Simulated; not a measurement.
# O4Zr2, HSE06: a self-consistent calculation at fixed positions

Program: an electronic-structure code (development build), plane waves with its own PAW datasets. The cell is strained, with displaced atoms. It was generated, and needn't be a real material.

## Input

Lengths are in Å, energies in eV and positions fractional. Keys for the starting density, mixing and convergence are left out.

```yaml
crystal:
  lattice:
    - [3.54782918, 0.02136443, 0.00326243]
    - [0.02136443, 3.59960065, 0.00304935]
    - [0.00470687, 0.00439945, 5.19266948]
  atoms:
    - { symbol: O, position: [0.01196054, 0.49282164, 0.05877434] }
    - { symbol: O, position: [0.99469504, 0.51590177, 0.5611779] }
    - { symbol: O, position: [0.50563431, 0.99057285, 0.45398995] }
    - { symbol: O, position: [0.51089323, 0.01208923, 0.9635836] }
    - { symbol: Zr, position: [0.00428242, 0.0018672, 0.99235892] }
    - { symbol: Zr, position: [0.48700674, 0.51400038, 0.49625871] }
kpoints:
  mp_grid: { grid: [3, 3, 2], shift: [0, 0, 0] }
magnetization:
  spin_polarized: false
scf:
  occupations: { method: fermi_dirac, width: 0.032 }
hamiltonian:
  pseudopotentials: { kind: paw }
  xc: hse06
basis:
  ecutwfc: 420
```

## Result

The hybrid ran on the mesh above. Its free energy and density were then corrected to a 5×5×4 mesh, by adding the change that a PBE run showed between the two meshes.

- Free energy: -10642.2602 eV per cell, -1773.7100 eV per atom (its zero depends on the PAW datasets)
- Valence electrons: 48
- k-points at the start of the run: 10
- Spin: not polarised

Electrons near each atom are the smooth valence density's integral over a sphere (radii in Å: O 0.95, Zr 1.40). The spheres may overlap, only waves up to 11 Å⁻¹ are summed, and the values aren't ionic charges.

| Atom | Electrons |
|---|---|
| O 1 | 6.03 |
| O 2 | 6.07 |
| O 3 | 6.08 |
| O 4 | 6.13 |
| Zr 5 | 12.01 |
| Zr 6 | 12.02 |

Long-wave Fourier components of the smooth valence density, as its integral over the cell times exp(-iG·r), in electrons:

| h k l | d, Å | Re | Im |
|---|---|---|---|
| 0 0 1 | 5.193 | 0.12 | -0.04 |
| 0 1 0 | 3.599 | 0.04 | 0.73 |
| 1 0 0 | 3.548 | 0.00 | -0.44 |
| 0 1 1 | 2.961 | 11.6 | -1.69 |
| 0 1 -1 | 2.956 | 11.7 | -1.90 |
| 1 0 1 | 2.932 | 11.2 | 0.77 |
| 1 0 -1 | 2.927 | 11.6 | -0.73 |
| 0 0 2 | 2.596 | 23.7 | -0.84 |
| 1 1 0 | 2.542 | -6.78 | 0.67 |
| 1 -1 0 | 2.512 | -6.78 | 1.03 |
| 1 1 1 | 2.285 | -0.26 | 0.61 |
| 1 1 -1 | 2.281 | 0.14 | 0.09 |
| 1 -1 1 | 2.261 | 0.41 | 0.00 |
| 1 -1 -1 | 2.261 | -0.52 | -0.50 |

This state isn't known to be the ground state.
